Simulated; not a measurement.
# O2H2Na2, r2SCAN: a self-consistent calculation at fixed positions

Program: an electronic-structure code (development build), plane waves with its own PAW datasets. The cell is a slab in vacuum. It was generated, and needn't be a real material.

## Input

Lengths are in Å, energies in eV and positions fractional. Keys for the starting density, mixing and convergence are left out.

```yaml
crystal:
  lattice:
    - [3.299059, 0.0, 0.0]
    - [-1.286616, 5.720493, 0.0]
    - [0.0, 0.0, 18.71834663]
  atoms:
    - { symbol: O, position: [0.177425, 0.761169, 0.545524] }
    - { symbol: O, position: [0.850342, 0.238451, 0.45779068] }
    - { symbol: H, position: [0.070412, 0.611566, 0.54590007] }
    - { symbol: H, position: [0.917685, 0.394016, 0.45409994] }
    - { symbol: Na, position: [0.311008, 0.181324, 0.54563977] }
    - { symbol: Na, position: [0.68033, 0.827895, 0.45558012] }
kpoints:
  mp_grid: { grid: [6, 3, 1], shift: [0.5, 0.5, 0.0] }
magnetization:
  spin_polarized: false
scf:
  occupations: { method: methfessel_paxton, width: 0.1787 }
  lower_state_search: "off"
hamiltonian:
  pseudopotentials: { kind: paw }
  xc: r2scan
efield:
  axis: 3
  dipole_correction: true
basis:
  ecutwfc: 500
```

## Result

- Free energy: -4147.2137 eV per cell, -691.2023 eV per atom (its zero depends on the PAW datasets)
- Energy extrapolated to zero smearing: -4147.2137 eV per cell
- Valence electrons: 32
- k-points at the start of the run: 9
- Spin: not polarised

Electrons near each atom are the smooth valence density's integral over a sphere (radii in Å: O 0.95, H 0.66, Na 1.40). The spheres may overlap, only waves up to 11 Å⁻¹ are summed, and the values aren't ionic charges.

| Atom | Electrons |
|---|---|
| O 1 | 5.90 |
| O 2 | 5.89 |
| H 3 | 1.36 |
| H 4 | 1.29 |
| Na 5 | 8.28 |
| Na 6 | 8.28 |

Long-wave Fourier components of the smooth valence density, as its integral over the cell times exp(-iG·r), in electrons:

| h k l | d, Å | Re | Im |
|---|---|---|---|
| 0 0 1 | 18.718 | -30.5 | 0.19 |
| 0 0 2 | 9.359 | 26.2 | -0.33 |
| 0 0 3 | 6.239 | -19.8 | 0.38 |
| 0 1 0 | 5.721 | 6.78 | -0.18 |
| 0 1 1 | 5.471 | -6.23 | 0.11 |
| 0 1 -1 | 5.471 | -6.71 | 0.27 |
| 0 1 2 | 4.881 | 5.02 | -0.06 |
| 0 1 -2 | 4.881 | 6.18 | -0.38 |
| 0 0 4 | 4.680 | 12.3 | -0.31 |
| 0 1 3 | 4.216 | -3.24 | 0.03 |
| 0 1 -3 | 4.216 | -5.31 | 0.48 |
| 0 0 5 | 3.744 | -4.58 | 0.15 |
| 0 1 4 | 3.622 | 1.09 | 0.01 |
| 0 1 -4 | 3.622 | 4.23 | -0.56 |

This state isn't known to be the ground state.
